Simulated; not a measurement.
# Sb2SrRu2, PBE with spin-orbit coupling: a self-consistent calculation at fixed positions

Program: an electronic-structure code (development build), plane waves with its own PAW datasets. The cell is a known structure type with other elements put in, at an estimated volume. It was generated, and needn't be a real material.

## Input

Lengths are in Å, energies in eV and positions fractional. Keys for the starting density, mixing and convergence are left out.

```yaml
crystal:
  lattice:
    - [0.0, 4.301908, 0.0]
    - [4.301908, 0.0, 0.0]
    - [2.150954, 2.150954, -5.938724]
  atoms:
    - { symbol: Sb, position: [0.375, 0.375, 0.25] }
    - { symbol: Sb, position: [0.625, 0.625, 0.75] }
    - { symbol: Sr, position: [0.0, 0.0, 0.0] }
    - { symbol: Ru, position: [0.75, 0.25, 0.5] }
    - { symbol: Ru, position: [0.25, 0.75, 0.5] }
kpoints:
  mp_grid: { grid: [5, 5, 3], shift: [0.5, 0.5, 0.0] }
magnetization:
  noncollinear: true
  spin_orbit: true
scf:
  occupations: { method: fermi_dirac }
hamiltonian:
  pseudopotentials: { kind: paw_fr }
  xc: pbe
basis:
  ecutwfc: 420
```

## Result

- Free energy: -28280.8482 eV per cell, -5656.1696 eV per atom (its zero depends on the PAW datasets)
- Energy extrapolated to zero smearing: -28280.7977 eV per cell
- Valence electrons: 72
- k-points at the start of the run: 24
- Spin: spinor wavefunctions, with every site's spin moment under 0.01 μB

Electrons near each atom are the smooth valence density's integral over a sphere (radii in Å: Sb 1.40, Sr 1.40, Ru 1.40). The spheres may overlap, only waves up to 11 Å⁻¹ are summed, and the values aren't ionic charges.

| Atom | Electrons |
|---|---|
| Sb 1 | 13.41 |
| Sb 2 | 13.41 |
| Sr 3 | 8.06 |
| Ru 4 | 15.20 |
| Ru 5 | 15.20 |

Long-wave Fourier components of the smooth valence density, as its integral over the cell times exp(-iG·r), in electrons:

| h k l | d, Å | Re | Im |
|---|---|---|---|
| 0 0 1 | 5.939 | -20.2 | 0.00 |
| 0 1 0 | 4.045 | -9.20 | 0.00 |
| 0 1 1 | 4.045 | -9.20 | 0.00 |
| 1 0 0 | 4.045 | -9.20 | 0.00 |
| 1 0 1 | 4.045 | -9.20 | 0.00 |
| 1 1 1 | 3.042 | 3.04 | 0.00 |
| 1 -1 0 | 3.042 | 3.04 | 0.00 |
| 0 0 2 | 2.969 | 5.88 | 0.00 |
| 0 1 2 | 2.913 | 16.6 | 0.00 |
| 0 1 -1 | 2.913 | 16.6 | 0.00 |
| 1 0 2 | 2.913 | 16.6 | 0.00 |
| 1 0 -1 | 2.913 | 16.6 | 0.00 |
| 1 1 0 | 2.707 | 21.5 | 0.00 |
| 1 1 2 | 2.707 | 21.5 | 0.00 |

This state isn't known to be the ground state.
